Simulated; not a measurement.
# Se4CdIn2, r2SCAN: a self-consistent calculation at fixed positions

Program: an electronic-structure code (development build), plane waves with its own PAW datasets. The cell is a known structure type with other elements put in, at an estimated volume, with no exact symmetry. It was generated, and needn't be a real material.

## Input

Lengths are in Å, energies in eV and positions fractional. Keys for the starting density, mixing and convergence are left out.

```yaml
crystal:
  lattice:
    - [0.02970075, 5.60008394, 0.01171865]
    - [5.81358376, 0.02970075, 0.06823811]
    - [2.85179415, 2.80289692, -5.83685058]
  atoms:
    - { symbol: Se, position: [0.349169, 0.393465, 0.724797] }
    - { symbol: Se, position: [0.62569, 0.101661, 0.242825] }
    - { symbol: Se, position: [0.918424, 0.865289, 0.729878] }
    - { symbol: Se, position: [0.128987, 0.640441, 0.257479] }
    - { symbol: Cd, position: [0.998752, 0.011498, 0.007994] }
    - { symbol: In, position: [0.754148, 0.262514, 0.503306] }
    - { symbol: In, position: [0.506749, 0.481067, 0.998892] }
kpoints:
  mp_grid: { grid: [4, 4, 3], shift: [0.5, 0.0, 0.0] }
magnetization:
  spin_polarized: false
scf:
  occupations: { method: fermi_dirac }
  lower_state_search: "off"
hamiltonian:
  pseudopotentials: { kind: paw }
  xc: r2scan
basis:
  ecutwfc: 500
```

## Result

- Free energy: -41408.5652 eV per cell, -5915.5093 eV per atom (its zero depends on the PAW datasets)
- Energy extrapolated to zero smearing: -41408.5652 eV per cell
- Valence electrons: 110
- k-points at the start of the run: 24
- Spin: not polarised

Electrons near each atom are the smooth valence density's integral over a sphere (radii in Å: Se 1.40, Cd 1.40, In 1.40). The spheres may overlap, only waves up to 11 Å⁻¹ are summed, and the values aren't ionic charges.

| Atom | Electrons |
|---|---|
| Se 1 | 15.14 |
| Se 2 | 15.27 |
| Se 3 | 15.06 |
| Se 4 | 15.15 |
| Cd 5 | 19.06 |
| In 6 | 11.50 |
| In 7 | 11.47 |

Long-wave Fourier components of the smooth valence density, as the integral over the cell of the density times exp(-iG·r), in electrons:

| h k l | d, Å | Re | Im |
|---|---|---|---|
| 0 0 1 | 5.876 | 13.6 | -0.84 |
| 0 1 0 | 5.259 | 6.63 | -8.58 |
| 0 1 1 | 5.162 | 9.81 | 2.14 |
| 1 0 0 | 5.063 | 10.8 | 6.19 |
| 1 0 1 | 5.047 | 9.25 | -4.58 |
| 1 1 1 | 4.054 | 15.5 | -1.14 |
| 1 -1 0 | 4.012 | 14.4 | -0.38 |
| 1 1 0 | 3.367 | 32.5 | 45.3 |
| 1 -1 1 | 3.334 | 29.0 | 44.7 |
| 1 1 2 | 3.307 | 35.0 | -47.9 |
| 1 -1 -1 | 3.293 | 25.6 | -43.7 |
| 0 1 -1 | 3.284 | 7.39 | 9.27 |
| 1 0 -1 | 3.216 | 1.72 | -8.52 |
| 0 1 2 | 3.213 | 2.78 | -15.4 |

This state isn't known to be the ground state.
